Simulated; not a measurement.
# GeP, a composed functional: a self-consistent calculation at fixed positions

Program: an electronic-structure code (development build), plane waves with its own PAW datasets. The cell is a known structure type with other elements put in, at an estimated volume, with no exact symmetry. It was generated, and needn't be a real material.

## Input

Lengths are in Å, energies in eV and positions fractional. Keys for the starting density, mixing and convergence are left out.

```yaml
crystal:
  lattice:
    - [0.08970057, 3.56486767, -0.0339458]
    - [3.50039468, 0.08970057, -0.01637236]
    - [1.80778995, 1.85370284, -2.73782819]
  atoms:
    - { symbol: Ge, position: [0.936488, 0.001547, 0.953601] }
    - { symbol: P, position: [0.399123, 0.393369, 0.161978] }
kpoints:
  mp_grid: { grid: [6, 6, 7], shift: [0.5, 0.5, 0.0] }
magnetization:
  spin_polarized: false
scf:
  occupations: { method: fermi_dirac }
  lower_state_search: "off"
hamiltonian:
  pseudopotentials: { kind: paw }
  xc: { exchange: { slater: 0.25, rpw86: 0.75 }, correlation: lda }
basis:
  ecutwfc: 420
```

## Result

- Free energy: -5094.1893 eV per cell, -2547.0946 eV per atom (its zero depends on the PAW datasets)
- Energy extrapolated to zero smearing: -5094.1799 eV per cell
- Valence electrons: 19
- k-points at the start of the run: 126
- Spin: not polarised

Electrons near each atom are the smooth valence density's integral over a sphere (radii in Å: Ge 1.40, P 1.39). The spheres may overlap, only waves up to 11 Å⁻¹ are summed, and the values aren't ionic charges.

| Atom | Electrons |
|---|---|
| Ge 1 | 13.29 |
| P 2 | 4.88 |

Long-wave Fourier components of the smooth valence density, as its integral over the cell times exp(-iG·r), in electrons:

| h k l | d, Å | Re | Im |
|---|---|---|---|
| 1 0 1 | 3.003 | 5.79 | 6.83 |
| 1 0 0 | 2.951 | 7.40 | 2.67 |
| 0 1 1 | 2.951 | 7.54 | 3.28 |
| 0 1 0 | 2.928 | 8.18 | -1.17 |
| 0 0 1 | 2.712 | 9.54 | 1.33 |
| 1 1 1 | 2.561 | 8.03 | 5.89 |
| 1 -1 0 | 2.434 | 8.87 | 3.34 |
| 1 1 2 | 1.881 | 4.01 | 5.62 |
| 1 1 0 | 1.844 | 6.32 | 2.70 |
| 1 -1 1 | 1.818 | 5.15 | 4.27 |
| 1 -1 -1 | 1.805 | 6.64 | 0.83 |
| 2 0 1 | 1.780 | 3.10 | 5.88 |
| 0 2 1 | 1.748 | 6.27 | 1.75 |
| 1 0 2 | 1.625 | 3.38 | 4.93 |

This state isn't known to be the ground state.
